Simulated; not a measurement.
# Sc4Ge4I2Ba2H2, r2SCAN: a self-consistent calculation at fixed positions

Program: an electronic-structure code (development build), plane waves with its own PAW datasets. The cell is a stack of two films. It was generated, and needn't be a real material.

## Input

Lengths are in Å, energies in eV and positions fractional. Keys for the starting density, mixing and convergence are left out.

```yaml
crystal:
  lattice:
    - [4.253593, 0.005954, 0.002468]
    - [0.005954, 4.260491, 0.017274]
    - [0.0108, 0.075578, 18.666069]
  atoms:
    - { symbol: Sc, position: [0.877023, 0.470539, 0.059024] }
    - { symbol: Sc, position: [0.376104, 0.977558, 0.171192] }
    - { symbol: Sc, position: [0.876459, 0.470999, 0.283839] }
    - { symbol: Sc, position: [0.368437, 0.982822, 0.402518] }
    - { symbol: Ge, position: [0.389972, 0.967512, 0.055191] }
    - { symbol: Ge, position: [0.88374, 0.457701, 0.172684] }
    - { symbol: Ge, position: [0.389052, 0.970567, 0.285705] }
    - { symbol: Ge, position: [0.886048, 0.473608, 0.39831] }
    - { symbol: I, position: [0.329411, 0.489497, 0.565557] }
    - { symbol: I, position: [0.822671, 0.996156, 0.918048] }
    - { symbol: Ba, position: [0.335628, 0.487279, 0.836391] }
    - { symbol: Ba, position: [0.844538, 0.990065, 0.654872] }
    - { symbol: H, position: [0.816156, 0.485436, 0.741022] }
    - { symbol: H, position: [0.314332, 0.994176, 0.740202] }
kpoints:
  mp_grid: { grid: [4, 4, 1], shift: [0.5, 0.5, 0.0] }
magnetization:
  spin_polarized: false
scf:
  occupations: { method: fermi_dirac }
  lower_state_search: "off"
hamiltonian:
  pseudopotentials: { kind: paw }
  xc: r2scan
basis:
  ecutwfc: 500
```

## Result

- Free energy: -52792.6868 eV per cell, -3770.9062 eV per atom (its zero depends on the PAW datasets)
- Energy extrapolated to zero smearing: -52792.6056 eV per cell
- Valence electrons: 156
- k-points at the start of the run: 8
- Spin: not polarised

Electrons near each atom are the smooth valence density's integral over a sphere (radii in Å: Sc 1.40, Ge 1.40, I 1.40, Ba 1.40, H 0.66). The spheres may overlap, only waves up to 11 Å⁻¹ are summed, and the values aren't ionic charges.

| Atom | Electrons |
|---|---|
| Sc 1 | 9.75 |
| Sc 2 | 10.12 |
| Sc 3 | 10.25 |
| Sc 4 | 9.65 |
| Ge 5 | 13.22 |
| Ge 6 | 13.85 |
| Ge 7 | 13.69 |
| Ge 8 | 13.24 |
| I 9 | 15.16 |
| I 10 | 15.19 |
| Ba 11 | 7.37 |
| Ba 12 | 7.37 |
| H 13 | 0.64 |
| H 14 | 0.64 |

Long-wave Fourier components of the smooth valence density, as its integral over the cell times exp(-iG·r), in electrons:

| h k l | d, Å | Re | Im |
|---|---|---|---|
| 0 0 1 | 18.666 | 8.04 | -35.8 |
| 0 0 2 | 9.333 | 0.29 | -1.33 |
| 0 0 3 | 6.222 | 4.64 | 8.10 |
| 0 0 4 | 4.666 | -21.7 | -7.08 |
| 0 1 0 | 4.260 | 0.21 | -2.14 |
| 1 0 0 | 4.254 | -0.32 | 0.26 |
| 0 1 1 | 4.161 | 19.4 | 2.97 |
| 1 0 1 | 4.148 | 3.71 | 13.3 |
| 0 1 -1 | 4.146 | 21.6 | -0.54 |
| 1 0 -1 | 4.146 | 3.82 | 13.8 |
| 0 1 2 | 3.888 | -1.02 | 10.0 |
| 1 0 2 | 3.872 | -11.6 | 3.12 |
| 1 0 -2 | 3.869 | 7.88 | -7.45 |
| 0 1 -2 | 3.864 | 0.11 | -8.74 |

This state isn't known to be the ground state.
